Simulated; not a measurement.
# NaSn4P2Ag2Dy2, a composed functional: a self-consistent calculation at fixed positions

Program: an electronic-structure code (development build), plane waves with its own PAW datasets. The cell is a stack of two films. It was generated, and needn't be a real material.

## Input

Lengths are in Å, energies in eV and positions fractional. Keys for the starting density, mixing and convergence are left out.

```yaml
crystal:
  lattice:
    - [4.34967, -0.092105, 0.128177]
    - [-2.095068, -3.745811, 0.014675]
    - [0.514448, -0.36503, 16.856069]
  atoms:
    - { symbol: Na, position: [0.744933, 0.601589, 0.37595] }
    - { symbol: Sn, position: [0.444794, 0.030559, 0.218403] }
    - { symbol: Sn, position: [0.737078, 0.57258, 0.10979] }
    - { symbol: P, position: [0.072475, 0.259185, 0.040043] }
    - { symbol: P, position: [0.105289, 0.316102, 0.284437] }
    - { symbol: Ag, position: [0.330593, 0.419984, 0.805082] }
    - { symbol: Ag, position: [0.645981, 0.075317, 0.546741] }
    - { symbol: Sn, position: [0.330806, 0.404831, 0.509194] }
    - { symbol: Sn, position: [0.610715, 0.046362, 0.770325] }
    - { symbol: Dy, position: [0.969516, 0.72328, 0.655712] }
    - { symbol: Dy, position: [0.963099, 0.65872, 0.902706] }
kpoints:
  mp_grid: { grid: [5, 5, 1], shift: [0.5, 0.0, 0.5] }
magnetization:
  spin_polarized: false
scf:
  occupations: { method: fermi_dirac }
  lower_state_search: standard
hamiltonian:
  pseudopotentials: { kind: paw }
  xc: { exchange: r2scan, correlation: pbesol }
basis:
  ecutwfc: 500
```

## Result

- Free energy: -63680.3628 eV per cell, -5789.1239 eV per atom (its zero depends on the PAW datasets)
- Energy extrapolated to zero smearing: -63679.9888 eV per cell
- Valence electrons: 153
- k-points at the start of the run: 13
- Spin: not polarised

Electrons near each atom are the smooth valence density's integral over a sphere (radii in Å: Na 1.40, Sn 1.40, P 1.39, Ag 1.40, Dy 1.40). The spheres may overlap, only waves up to 11 Å⁻¹ are summed, and the values aren't ionic charges.

| Atom | Electrons |
|---|---|
| Na 1 | 8.33 |
| Sn 2 | 12.21 |
| Sn 3 | 12.19 |
| P 4 | 4.36 |
| P 5 | 4.40 |
| Ag 6 | 18.48 |
| Ag 7 | 18.34 |
| Sn 8 | 12.42 |
| Sn 9 | 12.65 |
| Dy 10 | 17.76 |
| Dy 11 | 17.77 |

Long-wave Fourier components of the smooth valence density, as its integral over the cell times exp(-iG·r), in electrons:

| h k l | d, Å | Re | Im |
|---|---|---|---|
| 0 0 1 | 16.823 | -7.81 | 30.6 |
| 0 0 2 | 8.412 | -8.67 | -5.84 |
| 0 0 3 | 5.608 | -30.3 | 9.42 |
| 0 0 4 | 4.206 | -1.12 | -17.3 |
| 1 0 0 | 3.833 | -5.29 | 13.4 |
| 1 0 1 | 3.798 | 17.9 | 5.79 |
| 0 1 0 | 3.787 | -15.0 | 6.01 |
| 0 1 1 | 3.727 | -19.4 | 4.27 |
| 1 -1 0 | 3.703 | -2.79 | -19.4 |
| 1 0 -1 | 3.680 | 8.16 | -13.9 |
| 0 1 -1 | 3.663 | -6.70 | 13.1 |
| 1 -1 1 | 3.639 | -1.63 | -13.7 |
| 1 -1 -1 | 3.593 | 6.65 | -9.20 |
| 1 0 2 | 3.588 | 20.2 | 13.0 |

This state isn't known to be the ground state.
